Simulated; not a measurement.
# In2Sb4S8Br2Se, PBE: a self-consistent calculation at fixed positions

Program: an electronic-structure code (development build), plane waves with its own PAW datasets. The cell is a crystal's, with a point defect. It was generated, and needn't be a real material.

## Input

Lengths are in Å, energies in eV and positions fractional. Keys for the starting density, mixing and convergence are left out.

```yaml
crystal:
  lattice:
    - [-0.005228, 3.90241, -0.007105]
    - [10.230705, -1.964844, 0.037745]
    - [-4.510689, 1.975884, -10.389224]
  atoms:
    - { symbol: In, position: [0.344262, 0.107556, 0.436876] }
    - { symbol: In, position: [0.678304, 0.896119, 0.565537] }
    - { symbol: Sb, position: [0.03393, 0.30358, 0.223037] }
    - { symbol: Sb, position: [0.944633, 0.697862, 0.792789] }
    - { symbol: Sb, position: [0.699689, 0.322594, 0.901022] }
    - { symbol: Sb, position: [0.276336, 0.676239, 0.084803] }
    - { symbol: S, position: [0.213408, 0.06592, 0.65125] }
    - { symbol: S, position: [0.79022, 0.920889, 0.358355] }
    - { symbol: S, position: [0.292928, 0.50078, 0.86769] }
    - { symbol: S, position: [0.675564, 0.493912, 0.126215] }
    - { symbol: S, position: [0.097976, 0.178299, 0.972597] }
    - { symbol: S, position: [0.898264, 0.82147, 0.023482] }
    - { symbol: S, position: [0.447719, 0.144833, 0.225477] }
    - { symbol: S, position: [0.540705, 0.859454, 0.78899] }
    - { symbol: Br, position: [0.890557, 0.324671, 0.536638] }
    - { symbol: Br, position: [0.114091, 0.680487, 0.473862] }
    - { symbol: Se, position: [0.44519, 0.491805, 0.608713] }
kpoints:
  mp_grid: { grid: [5, 2, 2], shift: [0.5, 0.0, 0.5] }
magnetization:
  spin_polarized: false
scf:
  occupations: { method: fermi_dirac }
  lower_state_search: "off"
hamiltonian:
  pseudopotentials: { kind: paw }
  xc: pbe
basis:
  ecutwfc: 420
```

## Result

- Free energy: -55388.6718 eV per cell, -3258.1572 eV per atom (its zero depends on the PAW datasets)
- Energy extrapolated to zero smearing: -55388.5756 eV per cell
- Valence electrons: 164
- k-points at the start of the run: 10
- Spin: not polarised

Electrons near each atom are the smooth valence density's integral over a sphere (radii in Å: In 1.40, Sb 1.40, S 1.32, Br 1.40, Se 1.40). The spheres may overlap, only waves up to 11 Å⁻¹ are summed, and the values aren't ionic charges.

| Atom | Electrons |
|---|---|
| In 1 | 11.44 |
| In 2 | 11.47 |
| Sb 3 | 12.91 |
| Sb 4 | 13.03 |
| Sb 5 | 12.92 |
| Sb 6 | 12.97 |
| S 7 | 5.33 |
| S 8 | 5.32 |
| S 9 | 5.37 |
| S 10 | 5.28 |
| S 11 | 5.18 |
| S 12 | 5.31 |
| S 13 | 5.31 |
| S 14 | 5.27 |
| Br 15 | 6.18 |
| Br 16 | 6.06 |
| Se 17 | 14.97 |

Long-wave Fourier components of the smooth valence density, as its integral over the cell times exp(-iG·r), in electrons:

| h k l | d, Å | Re | Im |
|---|---|---|---|
| 0 0 1 | 10.370 | -3.19 | 11.4 |
| 0 1 0 | 9.369 | -12.7 | -0.68 |
| 0 1 -1 | 8.969 | -1.65 | 11.8 |
| 0 1 1 | 5.877 | -34.1 | -6.75 |
| 0 1 -2 | 5.584 | -6.98 | -10.2 |
| 0 0 2 | 5.185 | 12.2 | -10.2 |
| 0 2 -1 | 5.106 | -20.4 | -11.0 |
| 0 2 0 | 4.684 | -13.3 | 2.12 |
| 0 2 -2 | 4.484 | 5.93 | 14.1 |
| 0 1 2 | 3.919 | 14.0 | 14.5 |
| 1 -1 1 | 3.816 | -3.21 | 4.66 |
| 1 0 0 | 3.810 | -1.47 | -3.27 |
| 0 1 -3 | 3.772 | -26.6 | 10.4 |
| 0 2 1 | 3.743 | -31.2 | 6.25 |

This state isn't known to be the ground state.
